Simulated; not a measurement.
# Y2Ni4, HSE06: a self-consistent calculation at fixed positions

Program: an electronic-structure code (development build), plane waves with its own PAW datasets. The cell matches entry 4031652 of the Crystallography Open Database, at 1.016 times its volume per atom.

## Input

Lengths are in Å, energies in eV and positions fractional. Keys for the starting density, mixing and convergence are left out.

```yaml
crystal:
  lattice:
    - [0.0, 3.595674, 3.595674]
    - [3.595674, 0.0, 3.595674]
    - [3.595674, 3.595674, 0.0]
  atoms:
    - { symbol: "Y", position: [0.0, 0.0, 0.0] }
    - { symbol: "Y", position: [0.25, 0.25, 0.25] }
    - { symbol: Ni, position: [0.625, 0.625, 0.625], spin: 2.0 }
    - { symbol: Ni, position: [0.125, 0.625, 0.625], spin: 2.0 }
    - { symbol: Ni, position: [0.625, 0.625, 0.125], spin: 2.0 }
    - { symbol: Ni, position: [0.625, 0.125, 0.625], spin: 2.0 }
kpoints:
  mp_grid: { grid: [4, 4, 4], shift: [0, 0, 0] }
magnetization:
  spin_polarized: true
scf:
  occupations: { method: fermi_dirac }
hamiltonian:
  pseudopotentials: { kind: paw }
  xc: hse06
basis:
  ecutwfc: 420
```

## Result

- Free energy: -31054.8798 eV per cell, -5175.8133 eV per atom (its zero depends on the PAW datasets)
- Energy extrapolated to zero smearing: -31054.8462 eV per cell
- Valence electrons: 94
- k-points at the start of the run: 8
- Spin: collinear
- Total spin moment of the cell: about 0.0 μB

Electrons near each atom are the smooth valence density's integral over a sphere (radii in Å: Y 1.40, Ni 1.38). The spheres may overlap, only waves up to 11 Å⁻¹ are summed, and the values aren't ionic charges. The spin moments are the program's own, from other spheres that don't overlap.

| Atom | Electrons | Spin moment, μB |
|---|---|---|
| Y 1 | 8.95 | -0.20 |
| Y 2 | 8.95 | -0.20 |
| Ni 3 | 17.79 | 0.29 |
| Ni 4 | 17.79 | 0.29 |
| Ni 5 | 17.79 | 0.29 |
| Ni 6 | 17.79 | 0.29 |

Long-wave Fourier components of the smooth valence density, as its integral over the cell times exp(-iG·r), in electrons:

| h k l | d, Å | Re | Im |
|---|---|---|---|
| 0 0 1 | 4.152 | -14.8 | 14.8 |
| 0 1 0 | 4.152 | -14.8 | 14.8 |
| 1 0 0 | 4.152 | -14.8 | 14.8 |
| 1 1 1 | 4.152 | -14.8 | -14.8 |
| 0 1 -1 | 2.542 | 8.39 | 0.00 |
| 1 0 -1 | 2.542 | 8.39 | 0.00 |
| 1 1 2 | 2.542 | 8.39 | 0.00 |
| 1 2 1 | 2.542 | 8.39 | 0.00 |
| 1 -1 0 | 2.542 | 8.39 | 0.00 |
| 2 1 1 | 2.542 | 8.39 | 0.00 |
| 0 1 2 | 2.168 | 19.2 | 19.2 |
| 0 2 1 | 2.168 | 19.2 | 19.2 |
| 1 0 2 | 2.168 | 19.2 | 19.2 |
| 1 1 -1 | 2.168 | 19.2 | -19.2 |

This state isn't known to be the ground state.
